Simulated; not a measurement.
# K2H2F4, a composed functional: a self-consistent calculation at fixed positions

Program: an electronic-structure code (development build), plane waves with its own PAW datasets. The cell matches entry 1010380 of the Crystallography Open Database, at 1.028 times its volume per atom.

## Input

Lengths are in Å, energies in eV and positions fractional. Keys for the starting density, mixing and convergence are left out.

```yaml
crystal:
  lattice:
    - [-2.86088374, 2.86088374, 3.43608788]
    - [2.86088374, -2.86088374, 3.43608788]
    - [2.86088374, 2.86088374, -3.43608788]
  atoms:
    - { symbol: K, position: [0.0, 0.0, 0.0] }
    - { symbol: K, position: [0.5, 0.5, 0.0] }
    - { symbol: H, position: [0.5, 0.0, 0.5] }
    - { symbol: H, position: [0.0, 0.5, 0.5] }
    - { symbol: F, position: [0.6408, 0.1408, 0.7816] }
    - { symbol: F, position: [0.1408, 0.3592, 0.5] }
    - { symbol: F, position: [0.3592, 0.8592, 0.2184] }
    - { symbol: F, position: [0.8592, 0.6408, 0.5] }
kpoints:
  mp_grid: { grid: [4, 4, 5], shift: [0.5, 0.5, 0.5] }
magnetization:
  spin_polarized: false
scf:
  occupations: { method: fermi_dirac }
  lower_state_search: "off"
hamiltonian:
  pseudopotentials: { kind: paw }
  xc: { exchange: { b88: 0.69, rpw86: 0.31 }, correlation: pbesol }
basis:
  ecutwfc: 420
```

## Result

- Free energy: -6387.6037 eV per cell, -798.4505 eV per atom (its zero depends on the PAW datasets)
- Energy extrapolated to zero smearing: -6387.6037 eV per cell
- Valence electrons: 48
- k-points at the start of the run: 26
- Spin: not polarised

Electrons near each atom are the smooth valence density's integral over a sphere (radii in Å: K 1.40, H 0.66, F 0.96). The spheres may overlap, only waves up to 11 Å⁻¹ are summed, and the values aren't ionic charges.

| Atom | Electrons |
|---|---|
| K 1 | 8.18 |
| K 2 | 8.18 |
| H 3 | 0.92 |
| H 4 | 0.92 |
| F 5 | 6.82 |
| F 6 | 6.82 |
| F 7 | 6.82 |
| F 8 | 6.82 |

Long-wave Fourier components of the smooth valence density, as its integral over the cell times exp(-iG·r), in electrons:

| h k l | d, Å | Re | Im |
|---|---|---|---|
| 0 0 1 | 4.046 | 1.41 | 0.00 |
| 1 -1 0 | 4.046 | 1.41 | 0.00 |
| 1 1 -1 | 3.436 | 36.2 | 0.00 |
| 1 -1 1 | 2.861 | 6.37 | 0.00 |
| 1 -1 -1 | 2.861 | 6.37 | 0.00 |
| 0 1 1 | 2.398 | 14.5 | 0.00 |
| 0 1 -2 | 2.398 | -14.5 | 0.00 |
| 1 0 1 | 2.398 | -14.5 | 0.00 |
| 1 0 -2 | 2.398 | 14.5 | 0.00 |
| 1 -2 0 | 2.398 | -14.5 | 0.00 |
| 1 -2 1 | 2.398 | 14.5 | 0.00 |
| 2 -1 0 | 2.398 | 14.5 | 0.00 |
| 2 -1 -1 | 2.398 | -14.5 | 0.00 |
| 0 2 0 | 2.199 | 4.22 | 0.00 |

This state isn't known to be the ground state.
